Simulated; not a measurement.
# B2Yb2Rh6, PBE +U: a self-consistent calculation at fixed positions

Program: an electronic-structure code (development build), plane waves with its own PAW datasets. The cell matches entry 1511320 of the Crystallography Open Database, at 0.970 times its volume per atom.

## Input

Lengths are in Å, energies in eV and positions fractional. Keys for the starting density, mixing and convergence are left out.

```yaml
crystal:
  lattice:
    - [4.09844333, 0.0, 4.09844333]
    - [0.0, 4.09844333, 0.0]
    - [4.09844333, 0.0, -4.09844333]
  atoms:
    - { symbol: B, position: [0.0, 0.5, 0.5] }
    - { symbol: B, position: [0.5, 0.5, 0.0] }
    - { symbol: Yb, position: [0.0, 0.0, 0.0], spin: 1.0 }
    - { symbol: Yb, position: [0.5, 0.0, 0.5], spin: 1.0 }
    - { symbol: Rh, position: [0.25, 0.5, 0.75], spin: 1.0 }
    - { symbol: Rh, position: [0.75, 0.5, 0.25], spin: 1.0 }
    - { symbol: Rh, position: [0.0, 0.0, 0.5], spin: 1.0 }
    - { symbol: Rh, position: [0.5, 0.0, 0.0], spin: 1.0 }
    - { symbol: Rh, position: [0.25, 0.5, 0.25], spin: 1.0 }
    - { symbol: Rh, position: [0.75, 0.5, 0.75], spin: 1.0 }
kpoints:
  mp_grid: { grid: [3, 5, 3], shift: [0.0, 0.0, 0.0] }
magnetization:
  spin_polarized: true
scf:
  occupations: { method: tetrahedron }
hamiltonian:
  pseudopotentials: { kind: paw }
  xc: pbe
  hubbard:
    projectors: all-electron-ortho-atomic
    sites:
      - { species: Rh, l: d, u_eff: 3.38 }
      - { species: Yb, l: f, u_eff: 3.42 }
basis:
  ecutwfc: 420
```

## Result

- Free energy: -66309.7842 eV per cell, -6630.9784 eV per atom (its zero depends on the PAW datasets)
- Valence electrons: 156
- k-points at the start of the run: 23 (the crystal's symmetry wasn't imposed)
- Spin: collinear
- Total spin moment of the cell: about 3.4 μB

Electrons near each atom are the smooth valence density's integral over a sphere (radii in Å: B 1.15, Yb 1.40, Rh 1.40). The spheres may overlap, only waves up to 11 Å⁻¹ are summed, and the values aren't ionic charges. The spin moments are the program's own, from other spheres that don't overlap.

| Atom | Electrons | Spin moment, μB |
|---|---|---|
| B 1 | 3.61 | -0.04 |
| B 2 | 3.61 | -0.04 |
| Yb 3 | 22.14 | 0.64 |
| Yb 4 | 22.14 | 0.64 |
| Rh 5 | 16.67 | 0.31 |
| Rh 6 | 16.67 | 0.31 |
| Rh 7 | 16.67 | 0.35 |
| Rh 8 | 16.67 | 0.35 |
| Rh 9 | 16.67 | 0.32 |
| Rh 10 | 16.67 | 0.32 |

Long-wave Fourier components of the smooth valence density, as its integral over the cell times exp(-iG·r), in electrons:

| h k l | d, Å | Re | Im |
|---|---|---|---|
| 0 1 0 | 4.098 | 7.92 | 0.00 |
| 1 0 1 | 4.098 | 7.94 | 0.00 |
| 1 0 -1 | 4.098 | 7.93 | 0.00 |
| 0 0 2 | 2.898 | 13.6 | 0.00 |
| 1 1 1 | 2.898 | 13.6 | 0.00 |
| 1 1 -1 | 2.898 | 13.6 | 0.00 |
| 1 -1 1 | 2.898 | 13.6 | 0.00 |
| 1 -1 -1 | 2.898 | 13.6 | 0.00 |
| 2 0 0 | 2.898 | 13.6 | 0.00 |
| 0 1 2 | 2.366 | 76.5 | 0.00 |
| 0 1 -2 | 2.366 | 76.5 | 0.00 |
| 2 1 0 | 2.366 | 76.5 | 0.00 |
| 2 -1 0 | 2.366 | 76.5 | 0.00 |
| 0 2 0 | 2.049 | 66.9 | 0.00 |

This state isn't known to be the ground state.
